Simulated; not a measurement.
# Cr2Sb4, HSE06: a self-consistent calculation at fixed positions

Program: an electronic-structure code (development build), plane waves with its own PAW datasets. The cell is strained, with displaced atoms. It was generated, and needn't be a real material.

## Input

Lengths are in Å, energies in eV and positions fractional. Keys for the starting density, mixing and convergence are left out.

```yaml
crystal:
  lattice:
    - [5.895531, 0.082585, 0.009383]
    - [0.09418, 6.857346, -0.110382]
    - [0.005093, -0.052535, 3.225773]
  atoms:
    - { symbol: Cr, position: [0.998136, 0.995606, 0.990905] }
    - { symbol: Cr, position: [0.512546, 0.49342, 0.502632] }
    - { symbol: Sb, position: [0.156429, 0.346604, 0.018041] }
    - { symbol: Sb, position: [0.82468, 0.629369, 0.993396] }
    - { symbol: Sb, position: [0.675683, 0.134585, 0.499931] }
    - { symbol: Sb, position: [0.317379, 0.868023, 0.502278] }
kpoints:
  mp_grid: { grid: [2, 2, 4], shift: [0, 0, 0] }
magnetization:
  spin_polarized: false
scf:
  occupations: { method: fermi_dirac }
hamiltonian:
  pseudopotentials: { kind: paw }
  xc: hse06
basis:
  ecutwfc: 420
```

## Result

The hybrid ran on the mesh above. Its free energy and density were then corrected to a 3×3×6 mesh, by adding the change that a PBE run showed between the two meshes.

- Free energy: -32704.2995 eV per cell, -5450.7166 eV per atom (its zero depends on the PAW datasets)
- Valence electrons: 88
- k-points at the start of the run: 12
- Spin: not polarised

Electrons near each atom are the smooth valence density's integral over a sphere (radii in Å: Cr 1.40, Sb 1.40). The spheres may overlap, only waves up to 11 Å⁻¹ are summed, and the values aren't ionic charges.

| Atom | Electrons |
|---|---|
| Cr 1 | 13.49 |
| Cr 2 | 13.29 |
| Sb 3 | 13.17 |
| Sb 4 | 13.23 |
| Sb 5 | 13.22 |
| Sb 6 | 13.20 |

Long-wave Fourier components of the smooth valence density, as the integral over the cell of the density times exp(-iG·r), in electrons:

| h k l | d, Å | Re | Im |
|---|---|---|---|
| 0 1 0 | 6.853 | 1.10 | -1.57 |
| 1 0 0 | 5.894 | 1.93 | 1.66 |
| 1 1 0 | 4.531 | 9.31 | -2.94 |
| 1 -1 0 | 4.408 | 8.98 | -2.36 |
| 0 2 0 | 3.426 | 14.3 | 0.81 |
| 0 0 1 | 3.224 | -0.08 | 0.18 |
| 1 2 0 | 2.999 | 29.6 | 3.40 |
| 0 1 -1 | 2.955 | -2.90 | -0.83 |
| 2 0 0 | 2.947 | -1.33 | -2.78 |
| 1 -2 0 | 2.927 | -31.1 | 2.06 |
| 0 1 1 | 2.882 | -5.09 | 0.71 |
| 1 0 1 | 2.833 | 32.8 | 0.01 |
| 1 0 -1 | 2.824 | 34.8 | 0.11 |
| 2 1 0 | 2.735 | -22.0 | -0.28 |

This state isn't known to be the ground state. Spin polarisation was switched off, and a magnetic state may lie much lower.
